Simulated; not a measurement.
# AgCrF6, r2SCAN with spin-orbit coupling: a self-consistent calculation at fixed positions

Program: an electronic-structure code (development build), plane waves with its own PAW datasets. The cell is a known structure type with other elements put in, at an estimated volume. It was generated, and needn't be a real material.

## Input

Lengths are in Å, energies in eV and positions fractional. Keys for the starting density, mixing and convergence are left out.

```yaml
crystal:
  lattice:
    - [2.520358, 4.365387, 0.0]
    - [-2.520358, 4.365387, 0.0]
    - [0.0, -2.910258, 4.601045]
  atoms:
    - { symbol: Ag, position: [0.5, 0.5, 0.5] }
    - { symbol: Cr, position: [0.0, 0.0, 0.0], spin: 3, spin_axis: [0.0, -0.53456, 0.84513] }
    - { symbol: F, position: [0.22, 0.63, 0.775] }
    - { symbol: F, position: [0.925, 0.22, 0.775] }
    - { symbol: F, position: [0.63, 0.925, 0.775] }
    - { symbol: F, position: [0.78, 0.37, 0.225] }
    - { symbol: F, position: [0.075, 0.78, 0.225] }
    - { symbol: F, position: [0.37, 0.075, 0.225] }
kpoints:
  mp_grid: { grid: [4, 4, 4], shift: [0.0, 0.0, 0.5] }
magnetization:
  noncollinear: true
  spin_orbit: true
scf:
  occupations: { method: fermi_dirac, width: 0.0213 }
hamiltonian:
  pseudopotentials: { kind: paw_fr }
  xc: r2scan
basis:
  ecutwfc: 500
```

## Result

- Free energy: -15836.4910 eV per cell, -1979.5614 eV per atom (its zero depends on the PAW datasets)
- Energy extrapolated to zero smearing: -15836.4890 eV per cell
- Valence electrons: 75
- k-points at the start of the run: 32
- Spin: spinor wavefunctions
- Total spin moment of the cell: about (0.0, -0.5, 0.8) μB

Electrons near each atom are the smooth valence density's integral over a sphere (radii in Å: Ag 1.40, Cr 1.40, F 0.96). The spheres may overlap, only waves up to 11 Å⁻¹ are summed, and the values aren't ionic charges. The spin moments are the program's own, under a smooth weight round each atom that overlaps its neighbours', so an atom can show some of a neighbour's spin and they needn't add up to the total.

| Atom | Electrons | Spin moment (x, y, z), μB |
|---|---|---|
| Ag 1 | 17.82 | 0.00, 0.29, -0.47 |
| Cr 2 | 15.40 | 0.00, -0.93, 1.48 |
| F 3 | 6.74 | 0.00, -0.04, 0.07 |
| F 4 | 6.74 | 0.00, -0.04, 0.07 |
| F 5 | 6.74 | 0.00, -0.04, 0.07 |
| F 6 | 6.74 | 0.00, -0.04, 0.07 |
| F 7 | 6.74 | 0.00, -0.04, 0.07 |
| F 8 | 6.74 | 0.00, -0.04, 0.07 |

Long-wave Fourier components of the smooth valence density, as its integral over the cell times exp(-iG·r), in electrons:

| h k l | d, Å | Re | Im |
|---|---|---|---|
| 0 0 1 | 4.601 | 1.63 | 0.00 |
| 0 1 0 | 4.162 | 0.71 | 0.00 |
| 1 0 0 | 4.162 | 0.71 | 0.00 |
| 1 1 -1 | 4.162 | 0.71 | 0.00 |
| 0 1 -1 | 3.689 | 27.3 | 0.00 |
| 1 0 -1 | 3.689 | 27.3 | 0.00 |
| 1 1 0 | 3.689 | 27.3 | 0.00 |
| 0 1 1 | 2.707 | 18.7 | 0.00 |
| 1 0 1 | 2.707 | 18.7 | 0.00 |
| 1 1 -2 | 2.707 | 18.7 | 0.00 |
| 1 -1 0 | 2.520 | 5.28 | 0.00 |
| 1 2 -1 | 2.520 | 5.28 | 0.00 |
| 2 1 -1 | 2.520 | 5.28 | 0.00 |
| 0 1 -2 | 2.333 | -5.51 | 0.00 |

This state isn't known to be the ground state.
